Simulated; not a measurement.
# P4Na12, PBE: a self-consistent calculation at fixed positions

Program: an electronic-structure code (development build), plane waves with its own PAW datasets. The cell is a slab in vacuum. It was generated, and needn't be a real material.

## Input

Lengths are in Å, energies in eV and positions fractional. Keys for the starting density, mixing and convergence are left out.

```yaml
crystal:
  lattice:
    - [9.851403, 0.0, 0.0]
    - [-1.168461, -4.692708, 0.0]
    - [0.0, 0.0, 15.33264]
  atoms:
    - { symbol: P, position: [0.86969, 0.094895, 0.134964] }
    - { symbol: P, position: [0.064202, 0.678533, 0.39425] }
    - { symbol: P, position: [0.394655, 0.358917, 0.182102] }
    - { symbol: P, position: [0.591094, 0.942576, 0.4328] }
    - { symbol: Na, position: [0.925268, 0.629629, 0.224767] }
    - { symbol: Na, position: [0.122235, 0.227553, 0.474281] }
    - { symbol: Na, position: [0.328555, 0.85346, 0.0974] }
    - { symbol: Na, position: [0.529593, 0.430076, 0.347184] }
    - { symbol: Na, position: [0.605964, 0.940892, 0.226029] }
    - { symbol: Na, position: [0.795805, 0.573424, 0.470091] }
    - { symbol: Na, position: [0.931748, 0.640047, 0.021016] }
    - { symbol: Na, position: [0.117532, 0.227355, 0.263366] }
    - { symbol: Na, position: [0.129668, 0.214863, 0.071313] }
    - { symbol: Na, position: [0.331637, 0.843541, 0.309833] }
    - { symbol: Na, position: [0.670143, 0.514695, 0.098644] }
    - { symbol: Na, position: [0.854669, 0.080997, 0.353036] }
kpoints:
  mp_grid: { grid: [2, 4, 1], shift: [0.5, 0.5, 0.0] }
magnetization:
  spin_polarized: false
scf:
  occupations: { method: fermi_dirac }
  lower_state_search: "off"
hamiltonian:
  pseudopotentials: { kind: paw }
  xc: pbe
basis:
  ecutwfc: 420
```

## Result

- Free energy: -20861.7885 eV per cell, -1303.8618 eV per atom (its zero depends on the PAW datasets)
- Energy extrapolated to zero smearing: -20861.6817 eV per cell
- Valence electrons: 128
- k-points at the start of the run: 4
- Spin: not polarised

Electrons near each atom are the smooth valence density's integral over a sphere (radii in Å: P 1.39, Na 1.40). The spheres may overlap, only waves up to 11 Å⁻¹ are summed, and the values aren't ionic charges.

| Atom | Electrons |
|---|---|
| P 1 | 4.32 |
| P 2 | 4.30 |
| P 3 | 4.31 |
| P 4 | 4.18 |
| Na 5 | 8.36 |
| Na 6 | 8.28 |
| Na 7 | 8.32 |
| Na 8 | 8.37 |
| Na 9 | 8.31 |
| Na 10 | 8.26 |
| Na 11 | 8.26 |
| Na 12 | 8.32 |
| Na 13 | 8.35 |
| Na 14 | 8.30 |
| Na 15 | 8.27 |
| Na 16 | 8.34 |

Long-wave Fourier components of the smooth valence density, as its integral over the cell times exp(-iG·r), in electrons:

| h k l | d, Å | Re | Im |
|---|---|---|---|
| 0 0 1 | 15.333 | -1.15 | -80.3 |
| 1 0 0 | 9.559 | 13.7 | 5.09 |
| 1 0 1 | 8.112 | 2.88 | -5.53 |
| 1 0 -1 | 8.112 | 0.30 | -3.49 |
| 0 0 2 | 7.666 | -0.39 | -0.95 |
| 1 0 2 | 5.981 | 10.6 | 3.63 |
| 1 0 -2 | 5.981 | 16.6 | 3.95 |
| 0 0 3 | 5.111 | 1.62 | -21.9 |
| 2 0 0 | 4.780 | 3.16 | -1.86 |
| 0 1 0 | 4.693 | -2.36 | 0.96 |
| 1 -1 0 | 4.684 | 7.34 | -3.83 |
| 2 0 1 | 4.563 | 0.84 | 1.40 |
| 2 0 -1 | 4.563 | -0.48 | 11.0 |
| 1 0 3 | 4.507 | 3.31 | -7.12 |

This state isn't known to be the ground state.
